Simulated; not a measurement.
# CsCoF3, a composed functional: a self-consistent calculation at fixed positions

Program: an electronic-structure code (development build), plane waves with its own PAW datasets. The cell is a known structure type with other elements put in, at an estimated volume. It was generated, and needn't be a real material.

## Input

Lengths are in Å, energies in eV and positions fractional. Keys for the starting density, mixing and convergence are left out.

```yaml
crystal:
  lattice:
    - [4.133423, 0.0, 0.0]
    - [0.0, 4.133423, 0.0]
    - [0.0, 0.0, 4.133423]
  atoms:
    - { symbol: Cs, position: [0.5, 0.5, 0.5], spin: 0.0 }
    - { symbol: Co, position: [0.0, 0.0, 0.0], spin: 3.0 }
    - { symbol: F, position: [0.5, 0.0, 0.0], spin: 0.0 }
    - { symbol: F, position: [0.0, 0.5, 0.0], spin: 0.0 }
    - { symbol: F, position: [0.0, 0.0, 0.5], spin: 0.0 }
kpoints:
  mp_grid: { grid: [4, 4, 4], shift: [0, 0, 0] }
magnetization:
  spin_polarized: true
scf:
  occupations: { method: fermi_dirac }
hamiltonian:
  pseudopotentials: { kind: paw }
  xc: { exchange: pbesol, correlation: pbesol, exx: { coeff: 0.261 } }
basis:
  ecutwfc: 420
```

## Result

- Free energy: -13128.6155 eV per cell, -2625.7231 eV per atom (its zero depends on the PAW datasets)
- Energy extrapolated to zero smearing: -13128.6155 eV per cell
- Valence electrons: 47
- k-points at the start of the run: 10
- Spin: collinear
- Total spin moment of the cell: about 3.0 μB

Electrons near each atom are the smooth valence density's integral over a sphere (radii in Å: Cs 1.40, Co 1.39, F 0.96). The spheres may overlap, only waves up to 11 Å⁻¹ are summed, and the values aren't ionic charges. The spin moments are the program's own, from other spheres that don't overlap.

| Atom | Electrons | Spin moment, μB |
|---|---|---|
| Cs 1 | 6.77 | 0.00 |
| Co 2 | 16.25 | 2.68 |
| F 3 | 6.76 | 0.05 |
| F 4 | 6.76 | 0.05 |
| F 5 | 6.76 | 0.05 |

Long-wave Fourier components of the smooth valence density, as the integral over the cell of the density times exp(-iG·r), in electrons:

| h k l | d, Å | Re | Im |
|---|---|---|---|
| 0 0 1 | 4.133 | 15.3 | 0.00 |
| 0 1 0 | 4.133 | 15.3 | 0.00 |
| 1 0 0 | 4.133 | 15.3 | 0.00 |
| 0 1 1 | 2.923 | 9.58 | 0.00 |
| 0 1 -1 | 2.923 | 9.64 | 0.00 |
| 1 0 1 | 2.923 | 9.64 | 0.00 |
| 1 0 -1 | 2.923 | 9.58 | 0.00 |
| 1 1 0 | 2.923 | 9.58 | 0.00 |
| 1 -1 0 | 2.923 | 9.64 | 0.00 |
| 1 1 1 | 2.386 | -4.88 | 0.00 |
| 1 1 -1 | 2.386 | -4.88 | 0.00 |
| 1 -1 1 | 2.386 | -4.84 | 0.00 |
| 1 -1 -1 | 2.386 | -4.88 | 0.00 |
| 0 0 2 | 2.067 | 23.1 | 0.00 |

This state isn't known to be the ground state. A hybrid can settle in a wrong state on a partly filled d or f shell, so these values are doubtful.
